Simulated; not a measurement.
# SO4Zn, PBE: a self-consistent calculation at fixed positions

Program: an electronic-structure code (development build), plane waves with its own PAW datasets. The cell matches entry 1539120 of the Crystallography Open Database, at 0.987 times its volume per atom.

## Input

Lengths are in Å, energies in eV and positions fractional. Keys for the starting density, mixing and convergence are left out.

```yaml
crystal:
  lattice:
    - [0.0, 3.571911, 3.571911]
    - [3.571911, 0.0, 3.571911]
    - [3.571911, 3.571911, 0.0]
  atoms:
    - { symbol: S, position: [0.0, 0.0, 0.0] }
    - { symbol: O, position: [0.88, 0.88, 0.88] }
    - { symbol: O, position: [0.88, 0.88, 0.36] }
    - { symbol: O, position: [0.36, 0.88, 0.88] }
    - { symbol: O, position: [0.88, 0.36, 0.88] }
    - { symbol: Zn, position: [0.75, 0.75, 0.75] }
kpoints:
  mp_grid: { grid: [5, 5, 5], shift: [0.0, 0.0, 0.0] }
magnetization:
  spin_polarized: false
scf:
  occupations: { method: cold, width: 0.129 }
  lower_state_search: "off"
hamiltonian:
  pseudopotentials: { kind: paw }
  xc: pbe
basis:
  ecutwfc: 420
```

## Result

- Free energy: -6484.1577 eV per cell, -1080.6929 eV per atom (its zero depends on the PAW datasets)
- Energy extrapolated to zero smearing: -6484.1577 eV per cell
- Valence electrons: 42
- k-points at the start of the run: 10
- Spin: not polarised

Electrons near each atom are the smooth valence density's integral over a sphere (radii in Å: S 1.32, O 0.95, Zn 1.40). The spheres may overlap, only waves up to 11 Å⁻¹ are summed, and the values aren't ionic charges.

| Atom | Electrons |
|---|---|
| S 1 | 10.04 |
| O 2 | 6.15 |
| O 3 | 6.15 |
| O 4 | 6.15 |
| O 5 | 6.15 |
| Zn 6 | 15.63 |

Long-wave Fourier components of the smooth valence density, as its integral over the cell times exp(-iG·r), in electrons:

| h k l | d, Å | Re | Im |
|---|---|---|---|
| 0 0 1 | 4.125 | 11.5 | 16.2 |
| 0 1 0 | 4.125 | 11.5 | 16.2 |
| 1 0 0 | 4.125 | 11.5 | 16.2 |
| 1 1 1 | 4.125 | 11.5 | -16.2 |
| 0 1 1 | 3.572 | -4.93 | 0.00 |
| 1 0 1 | 3.572 | -4.93 | 0.00 |
| 1 1 0 | 3.572 | -4.93 | 0.00 |
| 0 1 -1 | 2.526 | 9.15 | 0.00 |
| 1 0 -1 | 2.526 | 9.15 | 0.00 |
| 1 1 2 | 2.526 | 9.15 | 0.00 |
| 1 2 1 | 2.526 | 9.15 | 0.00 |
| 1 -1 0 | 2.526 | 9.15 | 0.00 |
| 2 1 1 | 2.526 | 9.15 | 0.00 |
| 0 1 2 | 2.154 | -3.58 | -1.92 |

This state isn't known to be the ground state.
